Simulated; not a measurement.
# TlCs2F6Ta, PBE: a self-consistent calculation at fixed positions

Program: an electronic-structure code (development build), plane waves with its own PAW datasets. The cell is a known structure type with other elements put in, then strained and with its atoms displaced. It was generated, and needn't be a real material.

## Input

Lengths are in Å, energies in eV and positions fractional. Keys for the starting density, mixing and convergence are left out.

```yaml
crystal:
  lattice:
    - [0.110752, 4.817872, 4.786456]
    - [4.83062, 0.036738, 4.86047]
    - [4.818335, 4.879601, 0.049023]
  atoms:
    - { symbol: Tl, position: [0.513221, 0.497772, 0.491168] }
    - { symbol: Cs, position: [0.277839, 0.238812, 0.250916] }
    - { symbol: Cs, position: [0.76125, 0.723047, 0.753347] }
    - { symbol: F, position: [0.764526, 0.243011, 0.220623] }
    - { symbol: F, position: [0.224405, 0.789384, 0.212959] }
    - { symbol: F, position: [0.204275, 0.803308, 0.793304] }
    - { symbol: F, position: [0.775486, 0.230687, 0.773591] }
    - { symbol: F, position: [0.240434, 0.215911, 0.766433] }
    - { symbol: F, position: [0.758328, 0.811824, 0.242932] }
    - { symbol: Ta, position: [0.024413, 0.989063, 0.992006] }
kpoints:
  mp_grid: { grid: [4, 3, 3], shift: [0.5, 0.5, 0.5] }
magnetization:
  spin_polarized: false
scf:
  occupations: { method: fermi_dirac, width: 0.0722 }
  lower_state_search: "off"
hamiltonian:
  pseudopotentials: { kind: paw }
  xc: pbe
basis:
  ecutwfc: 420
```

## Result

- Free energy: -37575.1232 eV per cell, -3757.5123 eV per atom (its zero depends on the PAW datasets)
- Energy extrapolated to zero smearing: -37575.0055 eV per cell
- Valence electrons: 86
- k-points at the start of the run: 18
- Spin: not polarised

Electrons near each atom are the smooth valence density's integral over a sphere (radii in Å: Tl 1.40, Cs 1.40, F 0.96, Ta 1.40). The spheres may overlap, only waves up to 11 Å⁻¹ are summed, and the values aren't ionic charges.

| Atom | Electrons |
|---|---|
| Tl 1 | 11.17 |
| Cs 2 | 6.68 |
| Cs 3 | 6.68 |
| F 4 | 6.67 |
| F 5 | 6.70 |
| F 6 | 6.78 |
| F 7 | 6.66 |
| F 8 | 6.68 |
| F 9 | 6.68 |
| Ta 10 | 11.47 |

Long-wave Fourier components of the smooth valence density, as its integral over the cell times exp(-iG·r), in electrons:

| h k l | d, Å | Re | Im |
|---|---|---|---|
| 1 1 1 | 5.617 | 9.71 | -0.99 |
| 0 1 0 | 5.560 | 7.81 | -0.49 |
| 0 0 1 | 5.541 | 6.21 | -0.17 |
| 1 0 0 | 5.446 | 4.23 | -0.23 |
| 1 0 1 | 4.830 | 21.8 | 0.17 |
| 1 1 0 | 4.798 | 21.8 | -1.86 |
| 0 1 1 | 4.767 | 22.0 | 1.03 |
| 1 1 2 | 3.428 | 12.9 | -0.27 |
| 1 2 1 | 3.426 | 14.5 | 4.46 |
| 0 1 -1 | 3.413 | 12.5 | 1.37 |
| 2 1 1 | 3.394 | 11.9 | -1.63 |
| 1 -1 0 | 3.358 | 11.7 | -6.33 |
| 1 0 -1 | 3.339 | 11.6 | -5.66 |
| 2 1 2 | 2.926 | -0.93 | -1.14 |

This state isn't known to be the ground state.
